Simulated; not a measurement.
# F6Cr2K2, PBE +U: a self-consistent calculation at fixed positions

Program: an electronic-structure code (development build), plane waves with its own PAW datasets. The cell is a slab in vacuum. It was generated, and needn't be a real material.

## Input

Lengths are in Å, energies in eV and positions fractional. Keys for the starting density, mixing and convergence are left out.

```yaml
crystal:
  lattice:
    - [6.074253, 0.0, 0.0]
    - [-0.187112, 5.836074, 0.0]
    - [0.0, 0.0, 12.070374]
  atoms:
    - { symbol: F, position: [0.818507, 0.857415, 0.238419] }
    - { symbol: F, position: [0.406261, 0.435149, 0.28594] }
    - { symbol: F, position: [0.606218, 0.155133, 0.06307] }
    - { symbol: F, position: [0.130439, 0.607463, 0.108818] }
    - { symbol: F, position: [0.6097, 0.655818, 0.071273] }
    - { symbol: F, position: [0.126562, 0.121427, 0.110962] }
    - { symbol: Cr, position: [0.886498, 0.893555, 0.108363] }
    - { symbol: K, position: [0.862323, 0.358455, 0.257267] }
    - { symbol: K, position: [0.350343, 0.899259, 0.262374] }
    - { symbol: Cr, position: [0.370825, 0.365842, 0.092071] }
kpoints:
  mp_grid: { grid: [3, 3, 1], shift: [0.0, 0.0, 0.0] }
magnetization:
  spin_polarized: true
scf:
  occupations: { method: fermi_dirac }
hamiltonian:
  pseudopotentials: { kind: paw }
  xc: pbe
  hubbard:
    projectors: all-electron-ortho-atomic
    sites: [{ species: Cr, l: d, u_eff: 1.41 }]
basis:
  ecutwfc: 420
```

## Result

- Free energy: -14685.2015 eV per cell, -1468.5202 eV per atom (its zero depends on the PAW datasets)
- Energy extrapolated to zero smearing: -14685.1999 eV per cell
- Valence electrons: 88
- k-points at the start of the run: 5
- Spin: collinear
- Total spin moment of the cell: about 8.0 μB

Electrons near each atom are the smooth valence density's integral over a sphere (radii in Å: F 0.96, Cr 1.40, K 1.40). The spheres may overlap, only waves up to 11 Å⁻¹ are summed, and the values aren't ionic charges. The spin moments are the program's own, from other spheres that don't overlap.

| Atom | Electrons | Spin moment, μB |
|---|---|---|
| F 1 | 6.85 | 0.05 |
| F 2 | 6.65 | 0.03 |
| F 3 | 6.70 | 0.03 |
| F 4 | 6.70 | 0.02 |
| F 5 | 6.67 | 0.00 |
| F 6 | 6.75 | 0.02 |
| Cr 7 | 14.13 | 2.56 |
| K 8 | 7.81 | 0.00 |
| K 9 | 7.81 | 0.00 |
| Cr 10 | 13.14 | 3.04 |

Long-wave Fourier components of the smooth valence density, as its integral over the cell times exp(-iG·r), in electrons:

| h k l | d, Å | Re | Im |
|---|---|---|---|
| 0 0 1 | 12.070 | 43.3 | -61.1 |
| 1 0 0 | 6.071 | -3.02 | -0.17 |
| 0 0 2 | 6.035 | -8.63 | -42.7 |
| 0 1 0 | 5.836 | 0.10 | -0.76 |
| 1 0 1 | 5.424 | -1.20 | 0.08 |
| 1 0 -1 | 5.424 | -0.21 | 1.05 |
| 0 1 1 | 5.254 | 2.78 | -1.62 |
| 0 1 -1 | 5.254 | 0.81 | -0.71 |
| 1 0 2 | 4.280 | -5.06 | -5.86 |
| 1 0 -2 | 4.280 | -4.02 | 5.12 |
| 1 -1 0 | 4.276 | 21.9 | 1.66 |
| 0 1 2 | 4.195 | 0.01 | -7.57 |
| 0 1 -2 | 4.195 | -1.67 | 0.33 |
| 1 1 0 | 4.142 | 2.37 | 20.0 |

This state isn't known to be the ground state.
